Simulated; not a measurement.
# K2Sb2Al2F7, a composed functional: a self-consistent calculation at fixed positions

Program: an electronic-structure code (development build), plane waves with its own PAW datasets. The cell is a crystal's, with a point defect. It was generated, and needn't be a real material.

## Input

Lengths are in Å, energies in eV and positions fractional. Keys for the starting density, mixing and convergence are left out.

```yaml
crystal:
  lattice:
    - [5.935266, 0.002032, 0.004246]
    - [-2.965873, 5.138725, -0.00171]
    - [0.006064, 0.000681, 8.467815]
  atoms:
    - { symbol: K, position: [0.285415, 0.650162, 0.602967] }
    - { symbol: K, position: [0.652017, 0.328042, 0.413225] }
    - { symbol: Sb, position: [0.359129, 0.690448, 0.162505] }
    - { symbol: Sb, position: [0.65193, 0.322788, 0.827896] }
    - { symbol: Al, position: [0.021761, 0.023807, 0.219365] }
    - { symbol: Al, position: [0.956949, 0.017001, 0.794908] }
    - { symbol: F, position: [0.199559, 0.817312, 0.267862] }
    - { symbol: F, position: [0.182277, 0.330329, 0.308272] }
    - { symbol: F, position: [0.662953, 0.833783, 0.321607] }
    - { symbol: F, position: [0.771784, 0.156557, 0.711639] }
    - { symbol: F, position: [0.338885, 0.166449, 0.70848] }
    - { symbol: F, position: [0.835407, 0.647711, 0.672741] }
    - { symbol: F, position: [0.028174, 0.024547, 0.021232] }
kpoints:
  mp_grid: { grid: [4, 4, 2], shift: [0.0, 0.0, 0.5] }
magnetization:
  spin_polarized: false
scf:
  occupations: { method: fermi_dirac, width: 0.0323 }
  lower_state_search: "off"
hamiltonian:
  pseudopotentials: { kind: paw }
  xc: { exchange: { pbe: 0.31, slater: 0.69 }, correlation: pbe }
total_charge: -1
basis:
  ecutwfc: 420
```

## Result

- Free energy: -22229.1004 eV per cell, -1709.9308 eV per atom (its zero depends on the PAW datasets)
- Energy extrapolated to zero smearing: -22229.0980 eV per cell
- Valence electrons: 104
- k-points at the start of the run: 16
- Spin: not polarised

Electrons near each atom are the smooth valence density's integral over a sphere (radii in Å: K 1.40, Sb 1.40, Al 1.40, F 0.96). The spheres may overlap, only waves up to 11 Å⁻¹ are summed, and the values aren't ionic charges.

| Atom | Electrons |
|---|---|
| K 1 | 7.84 |
| K 2 | 7.84 |
| Sb 3 | 13.81 |
| Sb 4 | 13.83 |
| Al 5 | 3.58 |
| Al 6 | 2.49 |
| F 7 | 6.89 |
| F 8 | 6.75 |
| F 9 | 6.71 |
| F 10 | 6.90 |
| F 11 | 6.76 |
| F 12 | 6.69 |
| F 13 | 6.77 |

Long-wave Fourier components of the smooth valence density, as its integral over the cell times exp(-iG·r), in electrons:

| h k l | d, Å | Re | Im |
|---|---|---|---|
| 0 0 1 | 8.468 | -4.22 | 0.11 |
| 1 0 0 | 5.141 | -8.73 | -1.49 |
| 0 1 0 | 5.140 | -2.12 | -1.34 |
| 1 -1 0 | 5.138 | -7.07 | -1.46 |
| 1 0 1 | 4.397 | -18.0 | -3.23 |
| 1 -1 1 | 4.395 | 26.5 | -2.11 |
| 0 1 1 | 4.394 | 29.7 | -2.31 |
| 0 1 -1 | 4.393 | -15.3 | 1.62 |
| 1 0 -1 | 4.392 | 24.8 | -2.64 |
| 1 -1 -1 | 4.391 | -18.5 | 4.29 |
| 0 0 2 | 4.234 | -30.8 | -3.23 |
| 1 0 2 | 3.271 | -10.2 | -2.65 |
| 1 -1 2 | 3.269 | 17.9 | 3.18 |
| 0 1 2 | 3.268 | 21.4 | 0.38 |

This state isn't known to be the ground state.
